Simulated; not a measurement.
# EuRu2Ge2, r2SCAN with spin-orbit coupling: a self-consistent calculation at fixed positions

Program: an electronic-structure code (development build), plane waves with its own PAW datasets. The cell is a known structure type with other elements put in, then strained and with its atoms displaced. It was generated, and needn't be a real material.

## Input

Lengths are in Å, energies in eV and positions fractional. Keys for the starting density, mixing and convergence are left out.

```yaml
crystal:
  lattice:
    - [0.21706, 4.120504, -0.04723]
    - [4.259972, 0.21706, -0.049941]
    - [2.296735, 2.223841, -5.090997]
  atoms:
    - { symbol: Eu, position: [0.015991, 0.032104, 0.999299], spin: 7, spin_axis: [0.0526, 0.99855, -0.01145] }
    - { symbol: Ru, position: [0.707509, 0.22706, 0.501863], spin: 2, spin_axis: [0.0526, 0.99855, -0.01145] }
    - { symbol: Ru, position: [0.259802, 0.719451, 0.43436], spin: 2, spin_axis: [0.0526, 0.99855, -0.01145] }
    - { symbol: Ge, position: [0.412157, 0.287961, 0.26878] }
    - { symbol: Ge, position: [0.665431, 0.641183, 0.742806] }
kpoints:
  mp_grid: { grid: [5, 5, 4], shift: [0.0, 0.0, 0.5] }
magnetization:
  noncollinear: true
  spin_orbit: true
scf:
  occupations: { method: fermi_dirac }
hamiltonian:
  pseudopotentials: { kind: paw_fr }
  xc: r2scan
basis:
  ecutwfc: 500
```

## Result

- Free energy: -29131.6414 eV per cell, -5826.3283 eV per atom (its zero depends on the PAW datasets)
- Energy extrapolated to zero smearing: -29131.5670 eV per cell
- Valence electrons: 77
- k-points at the start of the run: 100
- Spin: spinor wavefunctions
- Total spin moment of the cell: about (0.3, 6.7, -0.1) μB

Electrons near each atom are the smooth valence density's integral over a sphere (radii in Å: Eu 1.40, Ru 1.40, Ge 1.40). The spheres may overlap, only waves up to 11 Å⁻¹ are summed, and the values aren't ionic charges. The spin moments are the program's own, under a smooth weight round each atom that overlaps its neighbours', so an atom can show some of a neighbour's spin and they needn't add up to the total.

| Atom | Electrons | Spin moment (x, y, z), μB |
|---|---|---|
| Eu 1 | 14.86 | 0.33, 6.28, -0.07 |
| Ru 2 | 15.59 | 0.00, -0.06, 0.00 |
| Ru 3 | 15.47 | 0.00, -0.05, 0.00 |
| Ge 4 | 14.02 | 0.00, 0.01, 0.00 |
| Ge 5 | 13.41 | 0.00, 0.01, 0.00 |

Long-wave Fourier components of the smooth valence density, as its integral over the cell times exp(-iG·r), in electrons:

| h k l | d, Å | Re | Im |
|---|---|---|---|
| 0 0 1 | 5.041 | -14.0 | -5.07 |
| 0 1 1 | 3.940 | -1.81 | -3.89 |
| 0 1 0 | 3.880 | 1.48 | -4.65 |
| 1 0 1 | 3.828 | -3.26 | 2.50 |
| 1 0 0 | 3.774 | -7.09 | 2.13 |
| 1 1 1 | 3.114 | 10.9 | -13.3 |
| 1 -1 0 | 2.808 | 7.00 | -5.94 |
| 1 1 2 | 2.687 | 24.5 | 7.62 |
| 0 1 2 | 2.662 | 12.7 | -4.09 |
| 1 0 2 | 2.627 | 25.9 | -3.13 |
| 1 1 0 | 2.613 | 18.3 | 2.12 |
| 0 1 -1 | 2.607 | 21.1 | 2.59 |
| 1 0 -1 | 2.574 | 27.6 | -4.23 |
| 0 0 2 | 2.520 | 4.34 | 7.04 |

This state isn't known to be the ground state.
